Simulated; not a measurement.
# Nd4Au2P4O2, r2SCAN: a self-consistent calculation at fixed positions

Program: an electronic-structure code (development build), plane waves with its own PAW datasets. The cell is disordered. It was generated, and needn't be a real material.

## Input

Lengths are in Å, energies in eV and positions fractional. Keys for the starting density, mixing and convergence are left out.

```yaml
crystal:
  lattice:
    - [7.075289, 0.384456, -0.415336]
    - [-0.502871, 6.412592, -0.820176]
    - [-1.025666, -0.065613, 5.922268]
  atoms:
    - { symbol: Nd, position: [0.390935, 0.347303, 0.873594] }
    - { symbol: Nd, position: [0.852548, 0.190443, 0.063841] }
    - { symbol: Nd, position: [0.773122, 0.56035, 0.663382] }
    - { symbol: Nd, position: [0.271489, 0.913324, 0.122361] }
    - { symbol: Au, position: [0.917935, 0.080236, 0.574136] }
    - { symbol: Au, position: [0.364629, 0.522918, 0.361175] }
    - { symbol: P, position: [0.819303, 0.697164, 0.146741] }
    - { symbol: P, position: [0.072237, 0.747208, 0.470565] }
    - { symbol: P, position: [0.086751, 0.391529, 0.487029] }
    - { symbol: P, position: [0.551899, 0.053389, 0.55865] }
    - { symbol: O, position: [0.654551, 0.920333, 0.277389] }
    - { symbol: O, position: [0.272953, 0.958266, 0.688059] }
kpoints:
  mp_grid: { grid: [3, 3, 3], shift: [0.0, 0.0, 0.5] }
magnetization:
  spin_polarized: false
scf:
  occupations: { method: fermi_dirac, width: 0.0211 }
  lower_state_search: standard
hamiltonian:
  pseudopotentials: { kind: paw }
  xc: r2scan
basis:
  ecutwfc: 500
```

## Result

- Free energy: -59871.6758 eV per cell, -4989.3063 eV per atom (its zero depends on the PAW datasets)
- Energy extrapolated to zero smearing: -59871.6223 eV per cell
- Valence electrons: 126
- k-points at the start of the run: 14
- Spin: not polarised

Electrons near each atom are the smooth valence density's integral over a sphere (radii in Å: Nd 1.40, Au 1.40, P 1.39, O 0.95). The spheres may overlap, only waves up to 11 Å⁻¹ are summed, and the values aren't ionic charges.

| Atom | Electrons |
|---|---|
| Nd 1 | 11.54 |
| Nd 2 | 11.52 |
| Nd 3 | 11.52 |
| Nd 4 | 11.47 |
| Au 5 | 17.97 |
| Au 6 | 17.95 |
| P 7 | 4.48 |
| P 8 | 4.77 |
| P 9 | 4.83 |
| P 10 | 4.35 |
| O 11 | 5.56 |
| O 12 | 5.53 |

Long-wave Fourier components of the smooth valence density, as the integral over the cell of the density times exp(-iG·r), in electrons:

| h k l | d, Å | Re | Im |
|---|---|---|---|
| 1 0 0 | 6.903 | 2.69 | -2.30 |
| 0 1 0 | 6.429 | 4.44 | -7.57 |
| 0 0 1 | 5.803 | -17.4 | -2.90 |
| 1 0 -1 | 5.058 | 1.15 | -10.8 |
| 1 -1 0 | 4.816 | 10.8 | 12.9 |
| 0 1 -1 | 4.615 | -8.08 | -7.43 |
| 1 1 0 | 4.601 | 22.7 | 1.73 |
| 1 1 -1 | 4.137 | -12.9 | -0.47 |
| 0 1 1 | 4.055 | 14.8 | -3.72 |
| 1 0 1 | 4.007 | -15.4 | 4.70 |
| 1 -1 -1 | 3.830 | -26.1 | -20.8 |
| 1 -1 1 | 3.593 | 9.58 | -7.24 |
| 2 0 0 | 3.452 | -13.6 | 36.8 |
| 2 0 -1 | 3.325 | -7.77 | -3.79 |

This state isn't known to be the ground state. Spin polarisation was switched off, and a magnetic state may lie much lower.
